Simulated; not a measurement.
# Na3F6, a composed functional: a self-consistent calculation at fixed positions

Program: an electronic-structure code (development build), plane waves with its own PAW datasets. The cell is a known structure type with other elements put in, at an estimated volume. It was generated, and needn't be a real material.

## Input

Lengths are in Å, energies in eV and positions fractional. Keys for the starting density, mixing and convergence are left out.

```yaml
crystal:
  lattice:
    - [2.785903, 4.82532, 0.0]
    - [-2.785903, 4.82532, 0.0]
    - [0.0, 0.0, 6.117615]
  atoms:
    - { symbol: Na, position: [0.5, 0.5, 0.0] }
    - { symbol: Na, position: [0.5, 0.0, 0.33333] }
    - { symbol: Na, position: [0.0, 0.5, 0.66667] }
    - { symbol: F, position: [0.211, 0.211, 0.5] }
    - { symbol: F, position: [0.789, 0.422, 0.83333] }
    - { symbol: F, position: [0.578, 0.211, 0.16667] }
    - { symbol: F, position: [0.789, 0.789, 0.5] }
    - { symbol: F, position: [0.211, 0.578, 0.83333] }
    - { symbol: F, position: [0.422, 0.789, 0.16667] }
kpoints:
  mp_grid: { grid: [4, 4, 3], shift: [0.0, 0.0, 0.5] }
magnetization:
  spin_polarized: false
scf:
  occupations: { method: fermi_dirac }
  lower_state_search: "off"
hamiltonian:
  pseudopotentials: { kind: paw }
  xc: { exchange: r2scan, correlation: pbe }
basis:
  ecutwfc: 500
```

## Result

- Free energy: -9312.1032 eV per cell, -1034.6781 eV per atom (its zero depends on the PAW datasets)
- Energy extrapolated to zero smearing: -9311.7387 eV per cell
- Valence electrons: 69
- k-points at the start of the run: 8
- Spin: not polarised

Electrons near each atom are the smooth valence density's integral over a sphere (radii in Å: Na 1.40, F 0.96). The spheres may overlap, only waves up to 11 Å⁻¹ are summed, and the values aren't ionic charges.

| Atom | Electrons |
|---|---|
| Na 1 | 10.81 |
| Na 2 | 10.81 |
| Na 3 | 10.81 |
| F 4 | 6.64 |
| F 5 | 6.64 |
| F 6 | 6.64 |
| F 7 | 6.64 |
| F 8 | 6.64 |
| F 9 | 6.64 |

Long-wave Fourier components of the smooth valence density, as its integral over the cell times exp(-iG·r), in electrons:

| h k l | d, Å | Re | Im |
|---|---|---|---|
| 1 0 0 | 4.825 | -12.8 | 0.00 |
| 0 1 0 | 4.825 | -12.8 | 0.00 |
| 1 1 0 | 4.825 | -12.8 | 0.00 |
| 1 0 1 | 3.789 | -14.0 | 24.3 |
| 1 0 -1 | 3.789 | -14.0 | -24.3 |
| 0 1 1 | 3.789 | -14.0 | -24.3 |
| 0 1 -1 | 3.789 | -14.0 | 24.3 |
| 1 1 1 | 3.789 | 28.1 | 0.00 |
| 1 1 -1 | 3.789 | 28.1 | 0.00 |
| 1 -1 0 | 2.786 | -10.0 | 0.00 |
| 1 2 0 | 2.786 | -10.0 | 0.00 |
| 2 1 0 | 2.786 | -10.0 | 0.00 |
| 0 1 2 | 2.583 | -0.62 | 1.08 |
| 0 1 -2 | 2.583 | -0.62 | -1.08 |

This state isn't known to be the ground state.
